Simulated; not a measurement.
# Al3Tm2Si2, a composed functional: a self-consistent calculation at fixed positions

Program: an electronic-structure code (development build), plane waves with its own PAW datasets. The cell matches entry 1535332 of the Crystallography Open Database, at 1.024 times its volume per atom.

## Input

Lengths are in Å, energies in eV and positions fractional. Keys for the starting density, mixing and convergence are left out.

```yaml
crystal:
  lattice:
    - [5.04353116, 2.0120915, 0.0]
    - [5.04353116, -2.0120915, 0.0]
    - [1.19415403, 0.0, -6.46957052]
  atoms:
    - { symbol: Al, position: [0.0, 0.0, 0.0], spin: 0.0 }
    - { symbol: Tm, position: [0.61933, 0.61933, 0.67687], spin: 2.0 }
    - { symbol: Tm, position: [0.38067, 0.38067, 0.32313], spin: 2.0 }
    - { symbol: Al, position: [0.3051, 0.3051, 0.8669], spin: 0.0 }
    - { symbol: Al, position: [0.6949, 0.6949, 0.1331], spin: 0.0 }
    - { symbol: Si, position: [0.0943, 0.0943, 0.3613], spin: 0.0 }
    - { symbol: Si, position: [0.9057, 0.9057, 0.6387], spin: 0.0 }
kpoints:
  mp_grid: { grid: [5, 5, 3], shift: [0.5, 0.5, 0.0] }
magnetization:
  spin_polarized: true
scf:
  occupations: { method: fermi_dirac }
hamiltonian:
  pseudopotentials: { kind: paw }
  xc:
    exchange: { pbe: { weight: 1.0, kappa: 1.251, mu: 0.2766 } }
    correlation: { lyp: 1.0 }
basis:
  ecutwfc: 420
```

## Result

- Free energy: -28922.8482 eV per cell, -4131.8355 eV per atom (its zero depends on the PAW datasets)
- Energy extrapolated to zero smearing: -28922.6292 eV per cell
- Valence electrons: 63
- k-points at the start of the run: 24
- Spin: collinear
- Total spin moment of the cell: about 2.8 μB

Electrons near each atom are the smooth valence density's integral over a sphere (radii in Å: Al 1.40, Tm 1.40, Si 1.40). The spheres may overlap, only waves up to 11 Å⁻¹ are summed, and the values aren't ionic charges. The spin moments are the program's own, from other spheres that don't overlap.

| Atom | Electrons | Spin moment, μB |
|---|---|---|
| Al 1 | 2.08 | -0.01 |
| Tm 2 | 20.97 | 1.41 |
| Tm 3 | 20.97 | 1.41 |
| Al 4 | 2.16 | -0.01 |
| Al 5 | 2.16 | -0.01 |
| Si 6 | 3.58 | 0.00 |
| Si 7 | 3.58 | 0.00 |

Long-wave Fourier components of the smooth valence density, as its integral over the cell times exp(-iG·r), in electrons:

| h k l | d, Å | Re | Im |
|---|---|---|---|
| 0 0 1 | 6.470 | -17.4 | 0.00 |
| 1 1 0 | 4.960 | 3.80 | 0.00 |
| 1 1 1 | 4.334 | 26.6 | 0.00 |
| 0 1 0 | 3.729 | -22.4 | 0.00 |
| 1 0 0 | 3.729 | -22.4 | 0.00 |
| 1 1 -1 | 3.631 | -29.7 | 0.00 |
| 0 1 1 | 3.331 | -10.9 | 0.00 |
| 1 0 1 | 3.331 | -10.9 | 0.00 |
| 0 0 2 | 3.235 | -19.8 | 0.00 |
| 0 1 -1 | 3.139 | 29.3 | 0.00 |
| 1 0 -1 | 3.139 | 29.3 | 0.00 |
| 1 1 2 | 2.967 | -24.3 | 0.00 |
| 1 2 0 | 2.555 | 18.0 | 0.00 |
| 2 1 0 | 2.555 | 18.0 | 0.00 |

This state isn't known to be the ground state. An open f shell has many self-consistent states, and a run often ends in a higher one.
